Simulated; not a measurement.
# Mn4P4Rb4, LDA: a self-consistent calculation at fixed positions

Program: an electronic-structure code (development build), plane waves with its own PAW datasets. The cell is a slab in vacuum. It was generated, and needn't be a real material.

## Input

Lengths are in Å, energies in eV and positions fractional. Keys for the starting density, mixing and convergence are left out.

```yaml
crystal:
  lattice:
    - [6.173207, 0.0, 0.0]
    - [0.183865, -8.089345, 0.0]
    - [0.0, 0.0, 21.56164396]
  atoms:
    - { symbol: Mn, position: [0.629402, 0.007955, 0.46312467] }
    - { symbol: Mn, position: [0.131574, 0.007595, 0.60578145] }
    - { symbol: Mn, position: [0.132843, 0.00107, 0.466032] }
    - { symbol: Mn, position: [0.629224, 0.011515, 0.60577917] }
    - { symbol: P, position: [0.88083, 0.179086, 0.39421855] }
    - { symbol: P, position: [0.386272, 0.18519, 0.53677969] }
    - { symbol: P, position: [0.368173, 0.822544, 0.39580734] }
    - { symbol: P, position: [0.875073, 0.825099, 0.53559702] }
    - { symbol: Rb, position: [0.880164, 0.644616, 0.39669396] }
    - { symbol: Rb, position: [0.366121, 0.646524, 0.53750083] }
    - { symbol: Rb, position: [0.383714, 0.359713, 0.39549079] }
    - { symbol: Rb, position: [0.871396, 0.365296, 0.53661496] }
kpoints:
  mp_grid: { grid: [3, 3, 1], shift: [0.5, 0.0, 0.0] }
magnetization:
  spin_polarized: false
scf:
  occupations: { method: gaussian, width: 0.0362 }
  lower_state_search: "off"
hamiltonian:
  pseudopotentials: { kind: paw }
  xc: lda
efield:
  axis: 3
  dipole_correction: true
basis:
  ecutwfc: 420
```

## Result

- Free energy: -30940.7465 eV per cell, -2578.3955 eV per atom (its zero depends on the PAW datasets)
- Energy extrapolated to zero smearing: -30940.7355 eV per cell
- Valence electrons: 116
- k-points at the start of the run: 5
- Spin: not polarised

Electrons near each atom are the smooth valence density's integral over a sphere (radii in Å: Mn 1.40, P 1.39, Rb 1.40). The spheres may overlap, only waves up to 11 Å⁻¹ are summed, and the values aren't ionic charges.

| Atom | Electrons |
|---|---|
| Mn 1 | 14.12 |
| Mn 2 | 13.96 |
| Mn 3 | 14.13 |
| Mn 4 | 14.00 |
| P 5 | 4.16 |
| P 6 | 4.31 |
| P 7 | 4.16 |
| P 8 | 4.28 |
| Rb 9 | 7.46 |
| Rb 10 | 7.47 |
| Rb 11 | 7.46 |
| Rb 12 | 7.46 |

Long-wave Fourier components of the smooth valence density, as the integral over the cell of the density times exp(-iG·r), in electrons:

| h k l | d, Å | Re | Im |
|---|---|---|---|
| 0 0 1 | 21.562 | -101 | 1.33 |
| 0 0 2 | 10.781 | 63.1 | -2.09 |
| 0 1 0 | 8.089 | 44.8 | -2.15 |
| 0 1 1 | 7.574 | -38.3 | 14.7 |
| 0 1 -1 | 7.574 | -39.9 | -11.3 |
| 0 0 3 | 7.187 | -19.7 | 1.33 |
| 0 1 2 | 6.470 | 23.4 | -18.1 |
| 0 1 -2 | 6.470 | 25.8 | 16.7 |
| 1 0 0 | 6.172 | -0.26 | -0.40 |
| 1 0 1 | 5.933 | 0.38 | 0.37 |
| 1 0 -1 | 5.933 | 0.01 | 0.36 |
| 0 0 4 | 5.390 | -12.3 | 1.86 |
| 0 1 3 | 5.373 | -6.64 | 8.74 |
| 0 1 -3 | 5.373 | -8.65 | -9.53 |

This state isn't known to be the ground state. Spin polarisation was switched off, and a magnetic state may lie much lower.
